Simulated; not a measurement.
# Sb2Te2PtPd, revPBE: a self-consistent calculation at fixed positions

Program: an electronic-structure code (development build), plane waves with its own PAW datasets. The cell is a crystal's, with a point defect. It was generated, and needn't be a real material.

## Input

Lengths are in Å, energies in eV and positions fractional. Keys for the starting density, mixing and convergence are left out.

```yaml
crystal:
  lattice:
    - [2.062996, 3.599517, -0.011835]
    - [-2.043438, 3.588226, 0.104164]
    - [-0.282916, -2.268899, 9.806827]
  atoms:
    - { symbol: Sb, position: [0.371001, 0.462185, 0.185385] }
    - { symbol: Sb, position: [0.602403, 0.630417, 0.821582] }
    - { symbol: Te, position: [0.79628, 0.804444, 0.370331] }
    - { symbol: Te, position: [0.219978, 0.163134, 0.656475] }
    - { symbol: Pt, position: [0.02162, 0.931711, 0.994449] }
    - { symbol: Pd, position: [0.090125, 0.114793, 0.305145] }
kpoints:
  mp_grid: { grid: [5, 5, 2], shift: [0.5, 0.5, 0.5] }
magnetization:
  spin_polarized: false
scf:
  occupations: { method: fermi_dirac, width: 0.0716 }
  lower_state_search: "off"
hamiltonian:
  pseudopotentials: { kind: paw }
  xc: revpbe
basis:
  ecutwfc: 420
```

## Result

- Free energy: -46463.4454 eV per cell, -7743.9076 eV per atom (its zero depends on the PAW datasets)
- Energy extrapolated to zero smearing: -46463.4239 eV per cell
- Valence electrons: 98
- k-points at the start of the run: 25
- Spin: not polarised

Electrons near each atom are the smooth valence density's integral over a sphere (radii in Å: Sb 1.40, Te 1.40, Pt 1.40, Pd 1.40). The spheres may overlap, only waves up to 11 Å⁻¹ are summed, and the values aren't ionic charges.

| Atom | Electrons |
|---|---|
| Sb 1 | 13.25 |
| Sb 2 | 13.08 |
| Te 3 | 14.45 |
| Te 4 | 14.16 |
| Pt 5 | 16.91 |
| Pd 6 | 17.90 |

Long-wave Fourier components of the smooth valence density, as its integral over the cell times exp(-iG·r), in electrons:

| h k l | d, Å | Re | Im |
|---|---|---|---|
| 0 0 1 | 9.823 | 4.29 | -14.2 |
| 0 0 2 | 4.912 | -18.0 | 12.3 |
| 1 1 -1 | 3.555 | 7.95 | 13.6 |
| 0 1 0 | 3.553 | 13.8 | 2.42 |
| 1 0 0 | 3.531 | 13.6 | -10.2 |
| 1 1 0 | 3.512 | 5.08 | -10.9 |
| 1 0 -1 | 3.501 | 1.57 | 10.5 |
| 0 1 -1 | 3.406 | -2.24 | 12.3 |
| 0 1 1 | 3.280 | -6.31 | 4.22 |
| 0 0 3 | 3.275 | 21.9 | 4.21 |
| 1 1 -2 | 3.197 | -0.58 | 15.6 |
| 1 0 1 | 3.170 | -3.18 | -11.3 |
| 1 0 -2 | 3.105 | 34.1 | 0.47 |
| 1 1 1 | 3.104 | 35.1 | -0.30 |

This state isn't known to be the ground state.
